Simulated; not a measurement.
# V2F6K2, a composed functional +U: a self-consistent calculation at fixed positions

Program: an electronic-structure code (development build), plane waves with its own PAW datasets. The cell is a slab in vacuum. It was generated, and needn't be a real material.

## Input

Lengths are in Å, energies in eV and positions fractional. Keys for the starting density, mixing and convergence are left out.

```yaml
crystal:
  lattice:
    - [4.240727, 0.0, 0.0]
    - [0.090804, -4.271661, 0.0]
    - [0.0, 0.0, 23.85648696]
  atoms:
    - { symbol: V, position: [0.484027, 0.47453, 0.36822767], spin: 2.0 }
    - { symbol: V, position: [0.516773, 0.473477, 0.54544257], spin: 2.0 }
    - { symbol: F, position: [0.033667, 0.522123, 0.35629722] }
    - { symbol: F, position: [0.951091, 0.551454, 0.53362562] }
    - { symbol: F, position: [0.469934, 0.482854, 0.46164606] }
    - { symbol: F, position: [0.527071, 0.503082, 0.64370278] }
    - { symbol: F, position: [0.555019, 0.022602, 0.36213196] }
    - { symbol: F, position: [0.487259, 0.983154, 0.55068743] }
    - { symbol: K, position: [0.037324, 0.010137, 0.44521969] }
    - { symbol: K, position: [0.919289, 0.999064, 0.64111085] }
kpoints:
  mp_grid: { grid: [4, 4, 1], shift: [0.5, 0.5, 0.0] }
magnetization:
  spin_polarized: true
scf:
  occupations: { method: methfessel_paxton, width: 0.0161 }
  lower_state_search: full
hamiltonian:
  pseudopotentials: { kind: paw }
  xc:
    exchange: { pbe: { weight: 1.0, kappa: 1.165, mu: 0.212 } }
    correlation: lda
  hubbard:
    projectors: all-electron-ortho-atomic
    sites: [{ species: V, l: d, u_eff: 3.73 }]
efield:
  axis: 3
  dipole_correction: true
  amplitude: -0.225
basis:
  ecutwfc: 420
```

## Result

- Free energy: -13908.7482 eV per cell, -1390.8748 eV per atom (its zero depends on the PAW datasets)
- Energy extrapolated to zero smearing: -13908.7482 eV per cell
- Valence electrons: 86
- k-points at the start of the run: 8
- Spin: collinear
- Total spin moment of the cell: about 0.0 μB

Electrons near each atom are the smooth valence density's integral over a sphere (radii in Å: V 1.40, F 0.96, K 1.40). The spheres may overlap, only waves up to 11 Å⁻¹ are summed, and the values aren't ionic charges. The spin moments are the program's own, from other spheres that don't overlap.

| Atom | Electrons | Spin moment, μB |
|---|---|---|
| V 1 | 12.01 | -2.16 |
| V 2 | 12.18 | 2.12 |
| F 3 | 6.75 | -0.02 |
| F 4 | 6.77 | 0.02 |
| F 5 | 6.76 | 0.01 |
| F 6 | 6.68 | 0.00 |
| F 7 | 6.75 | -0.02 |
| F 8 | 6.75 | 0.02 |
| K 9 | 7.82 | 0.00 |
| K 10 | 7.81 | 0.00 |

Long-wave Fourier components of the smooth valence density, as its integral over the cell times exp(-iG·r), in electrons:

| h k l | d, Å | Re | Im |
|---|---|---|---|
| 0 0 1 | 23.857 | -68.5 | -5.27 |
| 0 0 2 | 11.928 | 28.1 | 5.72 |
| 0 0 3 | 7.952 | 8.34 | 0.25 |
| 0 0 4 | 5.964 | -19.9 | -9.93 |
| 0 0 5 | 4.771 | 6.65 | 17.9 |
| 0 1 0 | 4.272 | -19.3 | -1.51 |
| 1 0 0 | 4.240 | -20.5 | 3.80 |
| 0 1 1 | 4.205 | 14.0 | 5.48 |
| 0 1 -1 | 4.205 | 17.5 | -3.41 |
| 1 0 1 | 4.174 | 12.1 | -0.32 |
| 1 0 -1 | 4.174 | 21.5 | -4.40 |
| 0 1 2 | 4.022 | -5.10 | -4.27 |
| 0 1 -2 | 4.022 | -10.4 | 4.47 |
| 1 0 2 | 3.995 | -1.13 | -1.95 |

This state isn't known to be the ground state.
